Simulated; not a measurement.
# Mn3RbN, a composed functional: a self-consistent calculation at fixed positions

Program: an electronic-structure code (development build), plane waves with its own PAW datasets. The cell is a known structure type with other elements put in, at an estimated volume. It was generated, and needn't be a real material.

## Input

Lengths are in Å, energies in eV and positions fractional. Keys for the starting density, mixing and convergence are left out.

```yaml
crystal:
  lattice:
    - [4.39994, 0.0, 0.0]
    - [0.0, 4.39994, 0.0]
    - [0.0, 0.0, 4.39994]
  atoms:
    - { symbol: Mn, position: [0.0, 0.5, 0.5] }
    - { symbol: Mn, position: [0.5, 0.0, 0.5] }
    - { symbol: Mn, position: [0.5, 0.5, 0.0] }
    - { symbol: Rb, position: [0.0, 0.0, 0.0] }
    - { symbol: "N", position: [0.5, 0.5, 0.5] }
kpoints:
  mp_grid: { grid: [3, 3, 3], shift: [0, 0, 0] }
magnetization:
  spin_polarized: false
scf:
  occupations: { method: fermi_dirac }
hamiltonian:
  pseudopotentials: { kind: paw }
  xc:
    exchange: hjs_pbesol
    correlation: pbesol
    exx: { coeff: 0.227, omega: 0.259 }
basis:
  ecutwfc: 420
```

## Result

The hybrid ran on the mesh above. Its free energy and density were then corrected to a 4×4×4 mesh, by adding the change that a PBEsol run showed between the two meshes.

- Free energy: -15225.1858 eV per cell, -3045.0372 eV per atom (its zero depends on the PAW datasets)
- Valence electrons: 59
- k-points at the start of the run: 4
- Spin: not polarised

Electrons near each atom are the smooth valence density's integral over a sphere (radii in Å: Mn 1.40, Rb 1.40, N 1.02). The spheres may overlap, only waves up to 11 Å⁻¹ are summed, and the values aren't ionic charges.

| Atom | Electrons |
|---|---|
| Mn 1 | 14.20 |
| Mn 2 | 14.20 |
| Mn 3 | 14.20 |
| Rb 4 | 7.66 |
| N 5 | 4.69 |

Long-wave Fourier components of the smooth valence density, as its integral over the cell times exp(-iG·r), in electrons:

| h k l | d, Å | Re | Im |
|---|---|---|---|
| 0 0 1 | 4.400 | -10.4 | 0.00 |
| 0 1 0 | 4.400 | -10.4 | 0.00 |
| 1 0 0 | 4.400 | -10.4 | 0.00 |
| 0 1 1 | 3.111 | -2.92 | 0.00 |
| 0 1 -1 | 3.111 | -2.92 | 0.00 |
| 1 0 1 | 3.111 | -2.92 | 0.00 |
| 1 0 -1 | 3.111 | -2.92 | 0.00 |
| 1 1 0 | 3.111 | -2.92 | 0.00 |
| 1 -1 0 | 3.111 | -2.92 | 0.00 |
| 1 1 1 | 2.540 | 28.2 | 0.00 |
| 1 1 -1 | 2.540 | 28.2 | 0.00 |
| 1 -1 1 | 2.540 | 28.2 | 0.00 |
| 1 -1 -1 | 2.540 | 28.2 | 0.00 |
| 0 0 2 | 2.200 | 29.4 | 0.00 |

This state isn't known to be the ground state.
